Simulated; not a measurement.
# PbCoTeO6, PBE +U: a self-consistent calculation at fixed positions

Program: an electronic-structure code (development build), plane waves with its own PAW datasets. The cell is a crystal's, with a point defect. It was generated, and needn't be a real material.

## Input

Lengths are in Å, energies in eV and positions fractional. Keys for the starting density, mixing and convergence are left out.

```yaml
crystal:
  lattice:
    - [-2.827903, 2.862083, 4.029666]
    - [2.868793, -2.831506, 4.03696]
    - [2.825832, 2.829435, -4.008038]
  atoms:
    - { symbol: Pb, position: [0.755134, 0.242355, 0.520106] }
    - { symbol: Co, position: [0.024291, 0.024756, 0.003236], spin: 3.0 }
    - { symbol: Te, position: [0.492838, 0.494643, 0.005188] }
    - { symbol: O, position: [0.261508, 0.273063, 0.534526] }
    - { symbol: O, position: [0.261057, 0.693277, 0.946959] }
    - { symbol: O, position: [0.77474, 0.762729, 0.475815] }
    - { symbol: O, position: [0.776048, 0.232132, 0.93886] }
    - { symbol: O, position: [0.244909, 0.270087, 0.999321] }
    - { symbol: O, position: [0.727423, 0.794908, 0.039957] }
kpoints:
  mp_grid: { grid: [4, 4, 5], shift: [0.0, 0.0, 0.0] }
magnetization:
  spin_polarized: true
  magnetic_field: 13.33
scf:
  occupations: { method: fermi_dirac }
hamiltonian:
  pseudopotentials: { kind: paw }
  xc: pbe
  hubbard:
    projectors: all-electron-ortho-atomic
    sites: [{ species: Co, l: d, u_eff: 4.68 }]
basis:
  ecutwfc: 420
```

## Result

- Free energy: -27404.6425 eV per cell, -3044.9603 eV per atom (its zero depends on the PAW datasets)
- Energy extrapolated to zero smearing: -27404.5682 eV per cell
- Valence electrons: 83
- k-points at the start of the run: 42
- Spin: collinear
- Total spin moment of the cell: about 4.9 μB

Electrons near each atom are the smooth valence density's integral over a sphere (radii in Å: Pb 1.40, Co 1.39, Te 1.40, O 0.95). The spheres may overlap, only waves up to 11 Å⁻¹ are summed, and the values aren't ionic charges. The spin moments are the program's own, from other spheres that don't overlap.

| Atom | Electrons | Spin moment, μB |
|---|---|---|
| Pb 1 | 11.79 | 0.02 |
| Co 2 | 16.55 | 2.55 |
| Te 3 | 15.43 | 0.01 |
| O 4 | 5.65 | 0.31 |
| O 5 | 5.77 | 0.24 |
| O 6 | 5.63 | 0.26 |
| O 7 | 5.59 | 0.27 |
| O 8 | 5.74 | 0.15 |
| O 9 | 5.49 | 0.58 |

Eigenvalues of the Hubbard occupation matrices (spin up; spin down):

- Co 2 3d: 0.98 0.99 1.00 1.00 1.00; 0.07 0.11 0.15 0.91 0.94

Long-wave Fourier components of the smooth valence density, as its integral over the cell times exp(-iG·r), in electrons:

| h k l | d, Å | Re | Im |
|---|---|---|---|
| 0 1 0 | 4.674 | 1.93 | -13.3 |
| 1 0 0 | 4.667 | 2.97 | 7.23 |
| 0 1 -1 | 4.634 | -3.12 | 7.61 |
| 1 0 -1 | 4.630 | -0.30 | -13.6 |
| 1 1 -1 | 4.033 | 24.5 | -8.44 |
| 1 -1 0 | 4.027 | 25.9 | 7.36 |
| 0 0 1 | 4.024 | 25.2 | 3.23 |
| 1 1 0 | 2.867 | 18.8 | 1.11 |
| 0 2 -1 | 2.852 | 19.1 | -1.24 |
| 1 -1 -1 | 2.847 | 20.5 | 9.74 |
| 2 0 -1 | 2.847 | 20.3 | -1.06 |
| 1 -1 1 | 2.846 | 19.0 | -0.11 |
| 1 1 -2 | 2.831 | 17.7 | -4.62 |
| 1 2 -1 | 2.441 | 0.39 | -0.28 |

This state isn't known to be the ground state.
